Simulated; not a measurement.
# CmAs, a composed functional: a self-consistent calculation at fixed positions

Program: an electronic-structure code (development build), plane waves with its own PAW datasets. The cell is strained, with displaced atoms. It was generated, and needn't be a real material.

## Input

Lengths are in Å, energies in eV and positions fractional. Keys for the starting density, mixing and convergence are left out.

```yaml
crystal:
  lattice:
    - [-0.044625, 3.116487, 3.03687]
    - [2.901787, 0.132374, 2.859872]
    - [3.001285, 3.038987, 0.032876]
  atoms:
    - { symbol: Cm, position: [0.516375, 0.455143, 0.546181], spin: 7.0 }
    - { symbol: As, position: [0.949506, 0.024425, 0.972728], spin: 0.0 }
kpoints:
  mp_grid: { grid: [3, 3, 3], shift: [0, 0, 0] }
magnetization:
  spin_polarized: true
scf:
  occupations: { method: fermi_dirac, width: 0.0212 }
hamiltonian:
  pseudopotentials: { kind: paw }
  xc:
    exchange: hjs_pbesol
    correlation: pbesol
    exx: { coeff: 0.224, omega: 0.201 }
basis:
  ecutwfc: 420
```

## Result

The hybrid ran on the mesh above. Its free energy and density were then corrected to a 5×6×5 mesh, by adding the change that a PBEsol run showed between the two meshes.

- Free energy: -20864.9829 eV per cell, -10432.4914 eV per atom (its zero depends on the PAW datasets)
- Valence electrons: 33
- k-points at the start of the run: 14
- Spin: collinear
- Total spin moment of the cell: about 7.0 μB

Electrons near each atom are the smooth valence density's integral over a sphere (radii in Å: Cm 1.40, As 1.40). The spheres may overlap, only waves up to 11 Å⁻¹ are summed, and the values aren't ionic charges. The spin moments are the program's own, from other spheres that don't overlap.

| Atom | Electrons | Spin moment, μB |
|---|---|---|
| Cm 1 | 15.35 | 6.62 |
| As 2 | 14.33 | -0.12 |

Long-wave Fourier components of the smooth valence density, as its integral over the cell times exp(-iG·r), in electrons:

| h k l | d, Å | Re | Im |
|---|---|---|---|
| 1 0 0 | 3.546 | -0.35 | 4.67 |
| 1 1 1 | 3.473 | -0.36 | 4.89 |
| 0 0 1 | 3.425 | 0.52 | 4.98 |
| 0 1 0 | 3.273 | 0.62 | -4.54 |
| 1 0 1 | 3.005 | 17.7 | 1.16 |
| 0 1 1 | 2.971 | 19.5 | 0.11 |
| 1 1 0 | 2.924 | 19.0 | 3.28 |
| 2 1 1 | 2.175 | 12.3 | 3.35 |
| 1 0 -1 | 2.138 | 13.6 | 2.25 |
| 1 1 2 | 2.135 | 12.3 | 1.29 |
| 1 -1 0 | 2.091 | 12.1 | 1.16 |
| 1 2 1 | 2.034 | 12.7 | 2.27 |
| 0 1 -1 | 2.025 | 11.5 | 0.73 |
| 2 1 2 | 1.845 | 0.23 | 7.01 |

This state isn't known to be the ground state. An open f shell has many self-consistent states, and a run often ends in a higher one.
